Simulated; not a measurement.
# Mn2Eu2O4, PBE: a self-consistent calculation at fixed positions

Program: an electronic-structure code (development build), plane waves with its own PAW datasets. The cell is a known structure type with other elements put in, at an estimated volume. It was generated, and needn't be a real material.

## Input

Lengths are in Å, energies in eV and positions fractional. Keys for the starting density, mixing and convergence are left out.

```yaml
crystal:
  lattice:
    - [3.245897, 0.0, 0.0]
    - [0.0, 6.66189999, 0.0]
    - [0.0, 0.0, 5.29063885]
  atoms:
    - { symbol: Mn, position: [0.25, 0.6347, 0.25], spin: 4.5 }
    - { symbol: Mn, position: [0.75, 0.3653, 0.75], spin: 4.5 }
    - { symbol: Eu, position: [0.25, 0.126, 0.25], spin: 7.0 }
    - { symbol: Eu, position: [0.75, 0.874, 0.75], spin: 7.0 }
    - { symbol: O, position: [0.25, 0.144, 0.75], spin: 0.0 }
    - { symbol: O, position: [0.75, 0.856, 0.25], spin: 0.0 }
    - { symbol: O, position: [0.25, 0.602, 0.75], spin: 0.0 }
    - { symbol: O, position: [0.75, 0.398, 0.25], spin: 0.0 }
kpoints:
  mp_grid: { grid: [6, 3, 4], shift: [0.0, 0.5, 0.0] }
magnetization:
  spin_polarized: true
scf:
  occupations: { method: cold, width: 0.0397 }
hamiltonian:
  pseudopotentials: { kind: paw }
  xc: pbe
basis:
  ecutwfc: 420
```

## Result

- Free energy: -27605.8482 eV per cell, -3450.7310 eV per atom (its zero depends on the PAW datasets)
- Energy extrapolated to zero smearing: -27605.8482 eV per cell
- Valence electrons: 88
- k-points at the start of the run: 24
- Spin: collinear
- Total spin moment of the cell: about 4.0 μB

Electrons near each atom are the smooth valence density's integral over a sphere (radii in Å: Mn 1.40, Eu 1.40, O 0.95). The spheres may overlap, only waves up to 11 Å⁻¹ are summed, and the values aren't ionic charges. The spin moments are the program's own, from other spheres that don't overlap.

| Atom | Electrons | Spin moment, μB |
|---|---|---|
| Mn 1 | 13.97 | -4.02 |
| Mn 2 | 13.97 | -4.02 |
| Eu 3 | 14.94 | 6.46 |
| Eu 4 | 14.94 | 6.46 |
| O 5 | 5.65 | -0.13 |
| O 6 | 5.65 | -0.13 |
| O 7 | 5.59 | -0.17 |
| O 8 | 5.59 | -0.17 |

Long-wave Fourier components of the smooth valence density, as its integral over the cell times exp(-iG·r), in electrons:

| h k l | d, Å | Re | Im |
|---|---|---|---|
| 0 1 0 | 6.662 | 0.49 | 0.00 |
| 0 1 1 | 4.143 | 2.55 | 0.00 |
| 0 1 -1 | 4.143 | -2.55 | 0.00 |
| 0 2 0 | 3.331 | -2.44 | 0.00 |
| 1 1 0 | 2.918 | 0.09 | 0.00 |
| 1 -1 0 | 2.918 | -0.09 | 0.00 |
| 0 2 1 | 2.819 | -21.4 | 0.00 |
| 0 2 -1 | 2.819 | 21.4 | 0.00 |
| 1 0 1 | 2.767 | -20.7 | 0.00 |
| 1 0 -1 | 2.767 | 20.7 | 0.00 |
| 0 0 2 | 2.645 | -53.0 | 0.00 |
| 1 1 1 | 2.555 | -0.78 | 0.00 |
| 1 1 -1 | 2.555 | 0.78 | 0.00 |
| 1 -1 1 | 2.555 | -0.78 | 0.00 |

This state isn't known to be the ground state.
